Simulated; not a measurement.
# YbSe, r2SCAN: a self-consistent calculation at fixed positions

Program: an electronic-structure code (development build), plane waves with its own PAW datasets. The cell matches entry 1010894 of the Crystallography Open Database, at 0.972 times its volume per atom.

## Input

Lengths are in Å, energies in eV and positions fractional. Keys for the starting density, mixing and convergence are left out.

```yaml
crystal:
  lattice:
    - [0.0, 2.90622662, 2.90622662]
    - [2.90622662, 0.0, 2.90622662]
    - [2.90622662, 2.90622662, 0.0]
  atoms:
    - { symbol: Yb, position: [0.0, 0.0, 0.0] }
    - { symbol: Se, position: [0.5, 0.5, 0.5] }
kpoints:
  mp_grid: { grid: [5, 5, 5], shift: [0.0, 0.0, 0.0] }
magnetization:
  spin_polarized: false
scf:
  occupations: { method: fermi_dirac }
  lower_state_search: "off"
hamiltonian:
  pseudopotentials: { kind: paw }
  xc: r2scan
basis:
  ecutwfc: 500
```

## Result

- Free energy: -19288.5265 eV per cell, -9644.2633 eV per atom (its zero depends on the PAW datasets)
- Energy extrapolated to zero smearing: -19288.4987 eV per cell
- Valence electrons: 40
- k-points at the start of the run: 10
- Spin: not polarised

Electrons near each atom are the smooth valence density's integral over a sphere (radii in Å: Yb 1.40, Se 1.40). The spheres may overlap, only waves up to 11 Å⁻¹ are summed, and the values aren't ionic charges.

| Atom | Electrons |
|---|---|
| Yb 1 | 22.02 |
| Se 2 | 15.20 |

Long-wave Fourier components of the smooth valence density, as its integral over the cell times exp(-iG·r), in electrons:

| h k l | d, Å | Re | Im |
|---|---|---|---|
| 0 0 1 | 3.356 | 5.78 | 0.00 |
| 0 1 0 | 3.356 | 5.78 | 0.00 |
| 1 0 0 | 3.356 | 5.78 | 0.00 |
| 1 1 1 | 3.356 | 5.78 | 0.00 |
| 0 1 1 | 2.906 | 26.9 | 0.00 |
| 1 0 1 | 2.906 | 26.9 | 0.00 |
| 1 1 0 | 2.906 | 26.9 | 0.00 |
| 0 1 -1 | 2.055 | 20.3 | 0.00 |
| 1 0 -1 | 2.055 | 20.3 | 0.00 |
| 1 1 2 | 2.055 | 20.3 | 0.00 |
| 1 2 1 | 2.055 | 20.3 | 0.00 |
| 1 -1 0 | 2.055 | 20.3 | 0.00 |
| 2 1 1 | 2.055 | 20.3 | 0.00 |
| 0 1 2 | 1.752 | 3.54 | 0.00 |

This state isn't known to be the ground state.
